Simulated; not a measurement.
# Ga3PrTi2O2Br2, a composed functional: a self-consistent calculation at fixed positions

Program: an electronic-structure code (development build), plane waves with its own PAW datasets. The cell is a stack of two films. It was generated, and needn't be a real material.

## Input

Lengths are in Å, energies in eV and positions fractional. Keys for the starting density, mixing and convergence are left out.

```yaml
crystal:
  lattice:
    - [4.062411, -0.002218, 0.003186]
    - [-0.002136, 3.894068, -0.00078]
    - [0.010356, -0.002634, 13.195643]
  atoms:
    - { symbol: Ga, position: [0.943934, 0.101816, 0.11321] }
    - { symbol: Ga, position: [0.945509, 0.611583, 0.290307] }
    - { symbol: Ga, position: [0.426574, 0.660318, 0.109766] }
    - { symbol: Pr, position: [0.444038, 0.112149, 0.306233], spin: 2.0 }
    - { symbol: Ti, position: [0.556913, 0.095011, 0.590093], spin: 1.0 }
    - { symbol: Ti, position: [0.963203, 0.63272, 0.494222], spin: 1.0 }
    - { symbol: O, position: [0.499979, 0.584631, 0.508591] }
    - { symbol: O, position: [0.019576, 0.108873, 0.582997] }
    - { symbol: Br, position: [0.506829, 0.641513, 0.696284] }
    - { symbol: Br, position: [0.015978, 0.16947, 0.914582] }
kpoints:
  mp_grid: { grid: [5, 5, 2], shift: [0.0, 0.5, 0.5] }
magnetization:
  spin_polarized: true
scf:
  occupations: { method: fermi_dirac }
hamiltonian:
  pseudopotentials: { kind: paw }
  xc: { exchange: { rpw86: 0.85, pbe: 0.15 }, correlation: lda }
basis:
  ecutwfc: 420
```

## Result

- Free energy: -30533.4755 eV per cell, -3053.3475 eV per atom (its zero depends on the PAW datasets)
- Energy extrapolated to zero smearing: -30533.3162 eV per cell
- Valence electrons: 102
- k-points at the start of the run: 25
- Spin: collinear
- Total spin moment of the cell: about 3.0 μB

Electrons near each atom are the smooth valence density's integral over a sphere (radii in Å: Ga 1.40, Pr 1.40, Ti 1.40, O 0.95, Br 1.40). The spheres may overlap, only waves up to 11 Å⁻¹ are summed, and the values aren't ionic charges. The spin moments are the program's own, from other spheres that don't overlap.

| Atom | Electrons | Spin moment, μB |
|---|---|---|
| Ga 1 | 11.93 | 0.00 |
| Ga 2 | 12.33 | 0.03 |
| Ga 3 | 11.88 | 0.00 |
| Pr 4 | 10.60 | 2.12 |
| Ti 5 | 11.45 | 0.31 |
| Ti 6 | 11.13 | 0.02 |
| O 7 | 5.76 | 0.01 |
| O 8 | 5.73 | 0.00 |
| Br 9 | 6.29 | 0.00 |
| Br 10 | 5.98 | -0.01 |

Long-wave Fourier components of the smooth valence density, as its integral over the cell times exp(-iG·r), in electrons:

| h k l | d, Å | Re | Im |
|---|---|---|---|
| 0 0 1 | 13.196 | -16.8 | -21.4 |
| 0 0 2 | 6.598 | 7.14 | -23.2 |
| 0 0 3 | 4.399 | -5.47 | 10.2 |
| 1 0 0 | 4.062 | 3.28 | 4.06 |
| 0 1 0 | 3.894 | 0.97 | 4.85 |
| 1 0 1 | 3.884 | 3.31 | -12.6 |
| 1 0 -1 | 3.881 | 5.09 | 2.11 |
| 0 1 -1 | 3.735 | -1.23 | -8.81 |
| 0 1 1 | 3.734 | 11.6 | 0.62 |
| 1 0 2 | 3.462 | 4.42 | 10.2 |
| 1 0 -2 | 3.457 | 1.89 | -8.12 |
| 0 1 -2 | 3.354 | 1.15 | 8.95 |
| 0 1 2 | 3.353 | 0.14 | -9.57 |
| 0 0 4 | 3.299 | -8.13 | -24.5 |

This state isn't known to be the ground state. An open f shell has many self-consistent states, and a run often ends in a higher one.
